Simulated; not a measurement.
# Pt5Eu, LDA: a self-consistent calculation at fixed positions

Program: an electronic-structure code (development build), plane waves with its own PAW datasets. The cell is a known structure type with other elements put in, then strained and with its atoms displaced. It was generated, and needn't be a real material.

## Input

Lengths are in Å, energies in eV and positions fractional. Keys for the starting density, mixing and convergence are left out.

```yaml
crystal:
  lattice:
    - [5.423398, 0.032678, -0.068948]
    - [-2.683399, 4.673147, 0.042554]
    - [-0.055751, 0.007545, 4.488591]
  atoms:
    - { symbol: Pt, position: [0.503662, 0.977936, 0.418457] }
    - { symbol: Pt, position: [0.568322, 0.518221, 0.585887] }
    - { symbol: Pt, position: [0.016997, 0.558259, 0.508616] }
    - { symbol: Pt, position: [0.354083, 0.669049, 0.953729] }
    - { symbol: Pt, position: [0.664413, 0.369718, 0.989727] }
    - { symbol: Eu, position: [0.98421, 0.978116, 0.00263] }
kpoints:
  mp_grid: { grid: [4, 4, 4], shift: [0.0, 0.0, 0.5] }
magnetization:
  spin_polarized: false
scf:
  occupations: { method: methfessel_paxton, width: 0.1943 }
  lower_state_search: "off"
hamiltonian:
  pseudopotentials: { kind: paw }
  xc: lda
basis:
  ecutwfc: 420
```

## Result

- Free energy: -69783.2720 eV per cell, -11630.5453 eV per atom (its zero depends on the PAW datasets)
- Energy extrapolated to zero smearing: -69783.2075 eV per cell
- Valence electrons: 107
- k-points at the start of the run: 32
- Spin: not polarised

Electrons near each atom are the smooth valence density's integral over a sphere (radii in Å: Pt 1.40, Eu 1.40). The spheres may overlap, only waves up to 11 Å⁻¹ are summed, and the values aren't ionic charges.

| Atom | Electrons |
|---|---|
| Pt 1 | 17.07 |
| Pt 2 | 17.72 |
| Pt 3 | 17.21 |
| Pt 4 | 17.20 |
| Pt 5 | 17.48 |
| Eu 6 | 14.72 |

Long-wave Fourier components of the smooth valence density, as its integral over the cell times exp(-iG·r), in electrons:

| h k l | d, Å | Re | Im |
|---|---|---|---|
| 1 0 0 | 4.719 | -16.6 | 7.06 |
| 0 1 0 | 4.689 | -17.6 | 12.7 |
| 1 -1 0 | 4.669 | -11.3 | -6.95 |
| 0 0 1 | 4.487 | 1.81 | 5.85 |
| 1 0 -1 | 3.285 | 5.43 | 0.71 |
| 1 -1 -1 | 3.274 | 13.9 | -5.91 |
| 0 1 1 | 3.248 | 5.00 | -18.5 |
| 0 1 -1 | 3.236 | 9.92 | 10.4 |
| 1 0 1 | 3.220 | 4.79 | -2.65 |
| 1 -1 1 | 3.198 | 14.8 | 12.0 |
| 1 1 0 | 2.723 | 17.4 | -3.15 |
| 2 -1 0 | 2.711 | 20.2 | 4.00 |
| 1 -2 0 | 2.694 | 15.7 | 12.4 |
| 2 0 0 | 2.359 | 22.8 | -6.13 |

This state isn't known to be the ground state.
